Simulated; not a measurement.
# PbCoTeO6, PBE: a self-consistent calculation at fixed positions

Program: an electronic-structure code (development build), plane waves with its own PAW datasets. The cell is a crystal's, with a point defect. It was generated, and needn't be a real material.

## Input

Lengths are in Å, energies in eV and positions fractional. Keys for the starting density, mixing and convergence are left out.

```yaml
crystal:
  lattice:
    - [-2.827903, 2.862083, 4.029666]
    - [2.868793, -2.831506, 4.03696]
    - [2.825832, 2.829435, -4.008038]
  atoms:
    - { symbol: Pb, position: [0.755134, 0.242355, 0.520106] }
    - { symbol: Co, position: [0.024291, 0.024756, 0.003236] }
    - { symbol: Te, position: [0.492838, 0.494643, 0.005188] }
    - { symbol: O, position: [0.261508, 0.273063, 0.534526] }
    - { symbol: O, position: [0.261057, 0.693277, 0.946959] }
    - { symbol: O, position: [0.77474, 0.762729, 0.475815] }
    - { symbol: O, position: [0.776048, 0.232132, 0.93886] }
    - { symbol: O, position: [0.244909, 0.270087, 0.999321] }
    - { symbol: O, position: [0.727423, 0.794908, 0.039957] }
kpoints:
  mp_grid: { grid: [4, 4, 5], shift: [0.0, 0.0, 0.0] }
magnetization:
  spin_polarized: true
scf:
  occupations: { method: fermi_dirac, width: 0.1163 }
hamiltonian:
  pseudopotentials: { kind: paw }
  xc: pbe
basis:
  ecutwfc: 420
```

## Result

- Free energy: -27406.6412 eV per cell, -3045.1824 eV per atom (its zero depends on the PAW datasets)
- Energy extrapolated to zero smearing: -27406.5290 eV per cell
- Valence electrons: 83
- k-points at the start of the run: 42
- Spin: collinear
- Total spin moment of the cell: about 4.9 μB

Electrons near each atom are the smooth valence density's integral over a sphere (radii in Å: Pb 1.40, Co 1.39, Te 1.40, O 0.95). The spheres may overlap, only waves up to 11 Å⁻¹ are summed, and the values aren't ionic charges. The spin moments are the program's own, from other spheres that don't overlap.

| Atom | Electrons | Spin moment, μB |
|---|---|---|
| Pb 1 | 11.79 | 0.01 |
| Co 2 | 16.53 | 2.63 |
| Te 3 | 15.42 | 0.01 |
| O 4 | 5.65 | 0.28 |
| O 5 | 5.78 | 0.22 |
| O 6 | 5.64 | 0.24 |
| O 7 | 5.58 | 0.35 |
| O 8 | 5.73 | 0.19 |
| O 9 | 5.51 | 0.50 |

Long-wave Fourier components of the smooth valence density, as its integral over the cell times exp(-iG·r), in electrons:

| h k l | d, Å | Re | Im |
|---|---|---|---|
| 0 1 0 | 4.674 | 1.90 | -13.3 |
| 1 0 0 | 4.667 | 2.94 | 7.24 |
| 0 1 -1 | 4.634 | -3.14 | 7.67 |
| 1 0 -1 | 4.630 | -0.34 | -13.5 |
| 1 1 -1 | 4.033 | 24.5 | -8.44 |
| 1 -1 0 | 4.027 | 25.9 | 7.37 |
| 0 0 1 | 4.024 | 25.2 | 3.22 |
| 1 1 0 | 2.867 | 18.7 | 1.13 |
| 0 2 -1 | 2.852 | 19.0 | -1.23 |
| 1 -1 -1 | 2.847 | 20.5 | 9.75 |
| 2 0 -1 | 2.847 | 20.3 | -1.07 |
| 1 -1 1 | 2.846 | 19.0 | -0.10 |
| 1 1 -2 | 2.831 | 17.7 | -4.61 |
| 1 2 -1 | 2.441 | 0.31 | -0.29 |

This state isn't known to be the ground state.
